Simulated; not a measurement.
# CsO8S2Au, r2SCAN: a self-consistent calculation at fixed positions

Program: an electronic-structure code (development build), plane waves with its own PAW datasets. The cell is a known structure type with other elements put in, at an estimated volume. It was generated, and needn't be a real material.

## Input

Lengths are in Å, energies in eV and positions fractional. Keys for the starting density, mixing and convergence are left out.

```yaml
crystal:
  lattice:
    - [4.271401, 0.0, 0.0]
    - [1.422294, 4.810819, 0.0]
    - [0.244037, 2.132211, 8.703378]
  atoms:
    - { symbol: Cs, position: [0.0, 0.5, 0.0] }
    - { symbol: O, position: [0.3162, 0.9632, 0.8587] }
    - { symbol: O, position: [0.6838, 0.0368, 0.1413] }
    - { symbol: O, position: [0.2174, 0.2384, 0.5861] }
    - { symbol: O, position: [0.7826, 0.7616, 0.4139] }
    - { symbol: O, position: [0.5269, 0.3747, 0.7554] }
    - { symbol: O, position: [0.4731, 0.6253, 0.2446] }
    - { symbol: S, position: [0.45, 0.1259, 0.7308] }
    - { symbol: S, position: [0.55, 0.8741, 0.2692] }
    - { symbol: O, position: [0.2464, 0.0916, 0.3104] }
    - { symbol: O, position: [0.7536, 0.9084, 0.6896] }
    - { symbol: Au, position: [0.0, 0.0, 0.5] }
kpoints:
  mp_grid: { grid: [5, 4, 2], shift: [0.0, 0.0, 0.5] }
magnetization:
  spin_polarized: false
scf:
  occupations: { method: fermi_dirac, width: 0.1218 }
  lower_state_search: "off"
hamiltonian:
  pseudopotentials: { kind: paw }
  xc: r2scan
basis:
  ecutwfc: 500
```

## Result

- Free energy: -25204.8458 eV per cell, -2100.4038 eV per atom (its zero depends on the PAW datasets)
- Energy extrapolated to zero smearing: -25204.8457 eV per cell
- Valence electrons: 88
- k-points at the start of the run: 20
- Spin: not polarised

Electrons near each atom are the smooth valence density's integral over a sphere (radii in Å: Cs 1.40, O 0.95, S 1.32, Au 1.40). The spheres may overlap, only waves up to 11 Å⁻¹ are summed, and the values aren't ionic charges.

| Atom | Electrons |
|---|---|
| Cs 1 | 6.71 |
| O 2 | 5.96 |
| O 3 | 5.96 |
| O 4 | 5.89 |
| O 5 | 5.89 |
| O 6 | 5.96 |
| O 7 | 5.96 |
| S 8 | 9.90 |
| S 9 | 9.90 |
| O 10 | 5.91 |
| O 11 | 5.91 |
| Au 12 | 18.09 |

Long-wave Fourier components of the smooth valence density, as the integral over the cell of the density times exp(-iG·r), in electrons:

| h k l | d, Å | Re | Im |
|---|---|---|---|
| 0 0 1 | 8.703 | -17.7 | 0.00 |
| 0 1 0 | 4.673 | 27.4 | 0.00 |
| 0 1 1 | 4.598 | -7.51 | 0.00 |
| 0 0 2 | 4.352 | -2.60 | 0.00 |
| 1 0 0 | 4.092 | 0.46 | 0.00 |
| 1 0 -1 | 3.766 | -16.3 | 0.00 |
| 0 1 -1 | 3.761 | -25.8 | 0.00 |
| 0 1 2 | 3.647 | -3.21 | 0.00 |
| 1 0 1 | 3.644 | -10.1 | 0.00 |
| 1 1 0 | 3.635 | -4.42 | 0.00 |
| 1 1 1 | 3.545 | -14.5 | 0.00 |
| 1 0 -2 | 3.047 | 23.1 | 0.00 |
| 1 1 2 | 3.017 | 16.5 | 0.00 |
| 1 0 2 | 2.920 | 34.0 | 0.00 |

This state isn't known to be the ground state.
